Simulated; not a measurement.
# Sc2H, r2SCAN: a self-consistent calculation at fixed positions

Program: an electronic-structure code (development build), plane waves with its own PAW datasets. The cell is a known structure type with other elements put in, at an estimated volume. It was generated, and needn't be a real material.

## Input

Lengths are in Å, energies in eV and positions fractional. Keys for the starting density, mixing and convergence are left out.

```yaml
crystal:
  lattice:
    - [2.140459, 3.707379, 0.0]
    - [-2.140459, 3.707379, 0.0]
    - [0.0, 0.0, 2.527492]
  atoms:
    - { symbol: Sc, position: [0.3333, 0.3334, 0.5] }
    - { symbol: Sc, position: [0.6666, 0.6667, 0.5] }
    - { symbol: H, position: [0.0, 0.0, 0.0] }
kpoints:
  mp_grid: { grid: [5, 5, 7], shift: [0.0, 0.0, 0.5] }
magnetization:
  spin_polarized: false
scf:
  occupations: { method: cold, width: 0.0988 }
  lower_state_search: "off"
hamiltonian:
  pseudopotentials: { kind: paw }
  xc: r2scan
basis:
  ecutwfc: 500
```

## Result

- Free energy: -4292.5638 eV per cell, -1430.8546 eV per atom (its zero depends on the PAW datasets)
- Energy extrapolated to zero smearing: -4292.5628 eV per cell
- Valence electrons: 23
- k-points at the start of the run: 36
- Spin: not polarised

Electrons near each atom are the smooth valence density's integral over a sphere (radii in Å: Sc 1.40, H 0.66). The spheres may overlap, only waves up to 11 Å⁻¹ are summed, and the values aren't ionic charges.

| Atom | Electrons |
|---|---|
| Sc 1 | 10.11 |
| Sc 2 | 10.11 |
| H 3 | 0.51 |

Long-wave Fourier components of the smooth valence density, as its integral over the cell times exp(-iG·r), in electrons:

| h k l | d, Å | Re | Im |
|---|---|---|---|
| 0 1 0 | 3.707 | -6.78 | 0.00 |
| 1 0 0 | 3.707 | -6.78 | 0.00 |
| 1 1 0 | 3.707 | -6.78 | 0.00 |
| 0 0 1 | 2.527 | -9.90 | 0.00 |
| 1 -1 0 | 2.140 | 9.45 | 0.01 |
| 1 2 0 | 2.140 | 9.45 | 0.00 |
| 2 1 0 | 2.140 | 9.45 | 0.00 |
| 0 1 1 | 2.088 | 4.75 | 0.00 |
| 0 1 -1 | 2.088 | 4.75 | 0.00 |
| 1 0 1 | 2.088 | 4.75 | 0.00 |
| 1 0 -1 | 2.088 | 4.75 | 0.00 |
| 1 1 1 | 2.088 | 4.74 | 0.00 |
| 1 1 -1 | 2.088 | 4.74 | 0.00 |
| 0 2 0 | 1.854 | -3.25 | 0.00 |

This state isn't known to be the ground state.
